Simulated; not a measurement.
# CuO2Ca2Br2Cl, PBE: a self-consistent calculation at fixed positions

Program: an electronic-structure code (development build), plane waves with its own PAW datasets. The cell is a crystal's, with a point defect. It was generated, and needn't be a real material.

## Input

Lengths are in Å, energies in eV and positions fractional. Keys for the starting density, mixing and convergence are left out.

```yaml
crystal:
  lattice:
    - [0.00968, 4.199453, -0.02533]
    - [4.238135, 0.00968, 0.047296]
    - [2.01855, 2.160992, -9.388261]
  atoms:
    - { symbol: Cu, position: [0.975966, 0.990927, 0.994326] }
    - { symbol: O, position: [0.504177, 0.982987, 0.000389] }
    - { symbol: O, position: [0.993994, 0.505409, 0.011418] }
    - { symbol: Ca, position: [0.410357, 0.394105, 0.182649] }
    - { symbol: Ca, position: [0.58536, 0.578869, 0.823347] }
    - { symbol: Br, position: [0.156269, 0.152657, 0.667596] }
    - { symbol: Br, position: [0.837396, 0.812578, 0.344935] }
    - { symbol: Cl, position: [0.058519, 0.723889, 0.544424] }
kpoints:
  mp_grid: { grid: [5, 4, 2], shift: [0.0, 0.0, 0.5] }
magnetization:
  spin_polarized: false
scf:
  occupations: { method: fermi_dirac }
  lower_state_search: "off"
hamiltonian:
  pseudopotentials: { kind: paw }
  xc: pbe
basis:
  ecutwfc: 420
```

## Result

- Free energy: -18043.6347 eV per cell, -2255.4543 eV per atom (its zero depends on the PAW datasets)
- Energy extrapolated to zero smearing: -18043.5830 eV per cell
- Valence electrons: 72
- k-points at the start of the run: 20
- Spin: not polarised

Electrons near each atom are the smooth valence density's integral over a sphere (radii in Å: Cu 1.40, O 0.95, Ca 1.40, Br 1.40, Cl 1.28). The spheres may overlap, only waves up to 11 Å⁻¹ are summed, and the values aren't ionic charges.

| Atom | Electrons |
|---|---|
| Cu 1 | 18.52 |
| O 2 | 5.55 |
| O 3 | 5.53 |
| Ca 4 | 8.25 |
| Ca 5 | 8.27 |
| Br 6 | 6.14 |
| Br 7 | 6.13 |
| Cl 8 | 6.33 |

Long-wave Fourier components of the smooth valence density, as its integral over the cell times exp(-iG·r), in electrons:

| h k l | d, Å | Re | Im |
|---|---|---|---|
| 0 0 1 | 9.397 | 25.0 | 2.18 |
| 0 0 2 | 4.699 | 18.5 | -1.80 |
| 0 1 0 | 4.154 | 8.08 | 5.96 |
| 0 1 1 | 4.114 | 8.14 | -2.67 |
| 1 0 1 | 4.109 | 4.32 | 5.84 |
| 1 0 0 | 4.088 | 13.4 | 1.02 |
| 0 1 -1 | 3.547 | 11.5 | -4.07 |
| 1 0 2 | 3.508 | 11.9 | 0.02 |
| 0 1 2 | 3.474 | 10.9 | 7.00 |
| 1 0 -1 | 3.469 | 5.16 | 2.38 |
| 0 0 3 | 3.132 | 16.1 | 3.23 |
| 1 1 1 | 2.990 | 20.1 | 1.75 |
| 1 -1 0 | 2.975 | 20.3 | -2.62 |
| 1 -1 1 | 2.857 | 9.06 | 4.70 |

This state isn't known to be the ground state.
